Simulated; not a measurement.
# Ho2Fe4, a composed functional: a self-consistent calculation at fixed positions

Program: an electronic-structure code (development build), plane waves with its own PAW datasets. The cell matches entry 2002984 of the Crystallography Open Database, at 1.019 times its volume per atom.

## Input

Lengths are in Å, energies in eV and positions fractional. Keys for the starting density, mixing and convergence are left out.

```yaml
crystal:
  lattice:
    - [0.0, 3.6775895, 3.6775895]
    - [3.6775895, 0.0, 3.6775895]
    - [3.6775895, 3.6775895, 0.0]
  atoms:
    - { symbol: Ho, position: [0.125, 0.125, 0.125] }
    - { symbol: Ho, position: [0.875, 0.875, 0.875] }
    - { symbol: Fe, position: [0.5, 0.5, 0.5] }
    - { symbol: Fe, position: [0.0, 0.5, 0.5] }
    - { symbol: Fe, position: [0.5, 0.5, 0.0] }
    - { symbol: Fe, position: [0.5, 0.0, 0.5] }
kpoints:
  mp_grid: { grid: [4, 4, 4], shift: [0.0, 0.0, 0.0] }
magnetization:
  spin_polarized: false
scf:
  occupations: { method: gaussian, width: 0.1827 }
  lower_state_search: "off"
hamiltonian:
  pseudopotentials: { kind: paw }
  xc: { exchange: rpbe, correlation: lyp }
basis:
  ecutwfc: 420
```

## Result

- Free energy: -40579.8391 eV per cell, -6763.3065 eV per atom (its zero depends on the PAW datasets)
- Energy extrapolated to zero smearing: -40579.4058 eV per cell
- Valence electrons: 106
- k-points at the start of the run: 8
- Spin: not polarised

Electrons near each atom are the smooth valence density's integral over a sphere (radii in Å: Ho 1.40, Fe 1.40). The spheres may overlap, only waves up to 11 Å⁻¹ are summed, and the values aren't ionic charges.

| Atom | Electrons |
|---|---|
| Ho 1 | 19.10 |
| Ho 2 | 19.10 |
| Fe 3 | 15.67 |
| Fe 4 | 15.67 |
| Fe 5 | 15.67 |
| Fe 6 | 15.67 |

Long-wave Fourier components of the smooth valence density, as its integral over the cell times exp(-iG·r), in electrons:

| h k l | d, Å | Re | Im |
|---|---|---|---|
| 0 1 0 | 4.247 | -3.56 | 0.00 |
| 1 0 0 | 4.247 | -3.56 | 0.00 |
| 1 1 1 | 4.247 | 3.56 | 0.00 |
| 0 0 1 | 4.247 | -3.56 | 0.00 |
| 0 1 -1 | 2.600 | 24.3 | 0.00 |
| 1 0 -1 | 2.600 | 24.3 | 0.00 |
| 1 2 1 | 2.600 | -24.3 | 0.00 |
| 1 -1 0 | 2.600 | 24.3 | 0.00 |
| 2 1 1 | 2.600 | -24.3 | 0.00 |
| 1 1 2 | 2.600 | -24.3 | 0.00 |
| 1 2 0 | 2.218 | -33.4 | 0.00 |
| 2 1 0 | 2.218 | -33.4 | 0.00 |
| 0 2 1 | 2.218 | -33.4 | 0.00 |
| 1 1 -1 | 2.218 | 33.4 | 0.00 |

This state isn't known to be the ground state.
